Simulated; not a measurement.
# As4Fe6Li, r2SCAN: a self-consistent calculation at fixed positions

Program: an electronic-structure code (development build), plane waves with its own PAW datasets. The cell is a known structure type with other elements put in, then strained and with its atoms displaced. It was generated, and needn't be a real material.

## Input

Lengths are in Å, energies in eV and positions fractional. Keys for the starting density, mixing and convergence are left out.

```yaml
crystal:
  lattice:
    - [0.077755, 5.597879, 0.000898]
    - [4.383913, -2.731595, -0.063645]
    - [3.039702, 0.043674, -6.631244]
  atoms:
    - { symbol: As, position: [0.358386, 0.663834, 0.502489] }
    - { symbol: As, position: [0.65579, 0.332987, 0.511189] }
    - { symbol: As, position: [0.109594, 0.226792, 0.896484] }
    - { symbol: As, position: [0.846587, 0.723666, 0.123675] }
    - { symbol: Fe, position: [0.419686, 0.817661, 0.170945] }
    - { symbol: Fe, position: [0.587514, 0.176258, 0.822984] }
    - { symbol: Li, position: [0.020608, 0.998031, 0.496698] }
    - { symbol: Fe, position: [0.608916, 0.710839, 0.79187] }
    - { symbol: Fe, position: [0.873328, 0.286381, 0.19301] }
    - { symbol: Fe, position: [0.373565, 0.273878, 0.192211] }
    - { symbol: Fe, position: [0.101603, 0.700684, 0.810811] }
kpoints:
  mp_grid: { grid: [4, 5, 3], shift: [0.0, 0.0, 0.0] }
magnetization:
  spin_polarized: false
scf:
  occupations: { method: fermi_dirac, width: 0.0114 }
  lower_state_search: "off"
hamiltonian:
  pseudopotentials: { kind: paw }
  xc: r2scan
basis:
  ecutwfc: 500
```

## Result

- Free energy: -46565.5098 eV per cell, -4233.2282 eV per atom (its zero depends on the PAW datasets)
- Energy extrapolated to zero smearing: -46565.5045 eV per cell
- Valence electrons: 159
- k-points at the start of the run: 31
- Spin: not polarised

Electrons near each atom are the smooth valence density's integral over a sphere (radii in Å: As 1.40, Fe 1.40, Li 1.40). The spheres may overlap, only waves up to 11 Å⁻¹ are summed, and the values aren't ionic charges.

| Atom | Electrons |
|---|---|
| As 1 | 14.12 |
| As 2 | 14.25 |
| As 3 | 14.53 |
| As 4 | 14.67 |
| Fe 5 | 15.82 |
| Fe 6 | 16.00 |
| Li 7 | 2.96 |
| Fe 8 | 15.59 |
| Fe 9 | 15.73 |
| Fe 10 | 15.64 |
| Fe 11 | 15.62 |

Long-wave Fourier components of the smooth valence density, as its integral over the cell times exp(-iG·r), in electrons:

| h k l | d, Å | Re | Im |
|---|---|---|---|
| 0 0 1 | 6.587 | 24.2 | 0.41 |
| 1 0 0 | 4.642 | -19.2 | 3.72 |
| 1 -1 0 | 4.527 | -12.8 | 0.10 |
| 0 1 1 | 4.340 | -0.41 | -1.42 |
| 1 0 1 | 4.336 | 13.2 | 0.04 |
| 1 -1 -1 | 4.246 | 6.85 | 0.75 |
| 0 1 0 | 3.993 | -10.9 | -0.46 |
| 1 0 -1 | 3.415 | 15.1 | -0.34 |
| 1 -1 1 | 3.366 | 9.64 | -1.21 |
| 0 1 2 | 3.341 | 2.15 | 0.65 |
| 0 0 2 | 3.294 | -25.1 | -4.24 |
| 1 0 2 | 3.071 | 11.9 | 2.09 |
| 1 -1 -2 | 3.040 | 9.82 | 2.15 |
| 0 1 -1 | 2.906 | 18.9 | -1.45 |

This state isn't known to be the ground state.
